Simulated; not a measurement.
# Ag4Be8H, PBE: a self-consistent calculation at fixed positions

Program: an electronic-structure code (development build), plane waves with its own PAW datasets. The cell is a crystal's, with a point defect. It was generated, and needn't be a real material.

## Input

Lengths are in Å, energies in eV and positions fractional. Keys for the starting density, mixing and convergence are left out.

```yaml
crystal:
  lattice:
    - [-3.246435, 0.031305, 3.122023]
    - [3.373724, -0.018303, 3.249312]
    - [-0.049608, 6.468328, 0.013003]
  atoms:
    - { symbol: Ag, position: [0.001211, 0.002743, 0.999976] }
    - { symbol: Ag, position: [0.49883, 0.500146, 0.498494] }
    - { symbol: Ag, position: [0.004529, 0.496525, 0.252912] }
    - { symbol: Ag, position: [0.505846, 0.994047, 0.749828] }
    - { symbol: Be, position: [0.000247, 0.251521, 0.623655] }
    - { symbol: Be, position: [0.499134, 0.747178, 0.129694] }
    - { symbol: Be, position: [0.257977, 0.495784, 0.877069] }
    - { symbol: Be, position: [0.752743, 0.998323, 0.375593] }
    - { symbol: Be, position: [0.245293, 0.998007, 0.381002] }
    - { symbol: Be, position: [0.756576, 0.502253, 0.875833] }
    - { symbol: Be, position: [0.999478, 0.742627, 0.621113] }
    - { symbol: Be, position: [0.501431, 0.249477, 0.1279] }
    - { symbol: H, position: [0.992847, 0.987274, 0.49756] }
kpoints:
  mp_grid: { grid: [4, 4, 3], shift: [0.0, 0.0, 0.0] }
magnetization:
  spin_polarized: false
scf:
  occupations: { method: fermi_dirac }
  lower_state_search: "off"
hamiltonian:
  pseudopotentials: { kind: paw }
  xc: pbe
basis:
  ecutwfc: 420
```

## Result

- Free energy: -31118.4926 eV per cell, -2393.7302 eV per atom (its zero depends on the PAW datasets)
- Energy extrapolated to zero smearing: -31118.4698 eV per cell
- Valence electrons: 93
- k-points at the start of the run: 26
- Spin: not polarised

Electrons near each atom are the smooth valence density's integral over a sphere (radii in Å: Ag 1.40, Be 1.31, H 0.66). The spheres may overlap, only waves up to 11 Å⁻¹ are summed, and the values aren't ionic charges.

| Atom | Electrons |
|---|---|
| Ag 1 | 18.24 |
| Ag 2 | 18.27 |
| Ag 3 | 18.27 |
| Ag 4 | 18.25 |
| Be 5 | 2.21 |
| Be 6 | 1.99 |
| Be 7 | 2.00 |
| Be 8 | 2.34 |
| Be 9 | 2.35 |
| Be 10 | 2.01 |
| Be 11 | 2.27 |
| Be 12 | 1.98 |
| H 13 | 0.90 |

Long-wave Fourier components of the smooth valence density, as its integral over the cell times exp(-iG·r), in electrons:

| h k l | d, Å | Re | Im |
|---|---|---|---|
| 0 0 1 | 6.468 | -1.30 | -0.23 |
| 0 1 0 | 4.681 | 0.67 | 0.07 |
| 1 0 0 | 4.500 | 0.80 | -0.06 |
| 0 1 -1 | 3.805 | 26.7 | -26.9 |
| 0 1 1 | 3.778 | 25.0 | 26.1 |
| 1 0 1 | 3.718 | 24.2 | -26.0 |
| 1 0 -1 | 3.671 | 25.9 | 25.9 |
| 1 -1 0 | 3.308 | 0.76 | 1.89 |
| 0 0 2 | 3.234 | 0.73 | 0.77 |
| 1 1 0 | 3.184 | 0.63 | -0.09 |
| 1 -1 1 | 2.963 | -0.61 | -0.09 |
| 1 -1 -1 | 2.927 | -0.06 | 0.19 |
| 1 1 1 | 2.862 | -0.23 | -0.65 |
| 1 1 -1 | 2.851 | -0.45 | -0.24 |

This state isn't known to be the ground state.
